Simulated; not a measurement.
# CaRu2Sb2, PBE0: a self-consistent calculation at fixed positions

Program: an electronic-structure code (development build), plane waves with its own PAW datasets. The cell is a known structure type with other elements put in, at an estimated volume. It was generated, and needn't be a real material.

## Input

Lengths are in Å, energies in eV and positions fractional. Keys for the starting density, mixing and convergence are left out.

```yaml
crystal:
  lattice:
    - [4.558438, 0.0, 0.0]
    - [-2.279219, 3.947725, 0.0]
    - [0.0, 0.0, 7.414799]
  atoms:
    - { symbol: Ca, position: [0.0, 0.0, 0.0] }
    - { symbol: Ru, position: [0.3333, 0.6667, 0.6315] }
    - { symbol: Ru, position: [0.6667, 0.3333, 0.3685] }
    - { symbol: Sb, position: [0.3333, 0.6667, 0.246] }
    - { symbol: Sb, position: [0.6667, 0.3333, 0.754] }
kpoints:
  mp_grid: { grid: [3, 3, 1], shift: [0, 0, 0] }
magnetization:
  spin_polarized: false
scf:
  occupations: { method: fermi_dirac }
hamiltonian:
  pseudopotentials: { kind: paw }
  xc: pbe0
basis:
  ecutwfc: 420
```

## Result

The hybrid ran on the mesh above. Its free energy and density were then corrected to a 5×5×3 mesh, by adding the change that a PBE run showed between the two meshes.

- Free energy: -26552.8130 eV per cell, -5310.5626 eV per atom (its zero depends on the PAW datasets)
- Valence electrons: 72
- k-points at the start of the run: 4
- Spin: not polarised

Electrons near each atom are the smooth valence density's integral over a sphere (radii in Å: Ca 1.40, Ru 1.40, Sb 1.40). The spheres may overlap, only waves up to 11 Å⁻¹ are summed, and the values aren't ionic charges.

| Atom | Electrons |
|---|---|
| Ca 1 | 8.36 |
| Ru 2 | 14.83 |
| Ru 3 | 14.83 |
| Sb 4 | 13.12 |
| Sb 5 | 13.12 |

Long-wave Fourier components of the smooth valence density, as its integral over the cell times exp(-iG·r), in electrons:

| h k l | d, Å | Re | Im |
|---|---|---|---|
| 0 0 1 | 7.415 | -10.4 | 0.00 |
| 0 1 0 | 3.948 | -15.8 | 0.00 |
| 1 0 0 | 3.948 | -15.8 | 0.00 |
| 1 -1 0 | 3.948 | -15.8 | 0.00 |
| 0 0 2 | 3.707 | -16.1 | 0.00 |
| 0 1 1 | 3.485 | 16.5 | 0.00 |
| 0 1 -1 | 3.485 | 10.0 | 0.00 |
| 1 0 1 | 3.485 | 10.0 | 0.00 |
| 1 0 -1 | 3.485 | 16.5 | 0.00 |
| 1 -1 1 | 3.485 | 16.5 | 0.00 |
| 1 -1 -1 | 3.485 | 10.0 | 0.00 |
| 0 1 2 | 2.703 | 29.5 | 0.00 |
| 0 1 -2 | 2.703 | -1.76 | 0.00 |
| 1 0 2 | 2.703 | -1.76 | 0.00 |

This state isn't known to be the ground state.
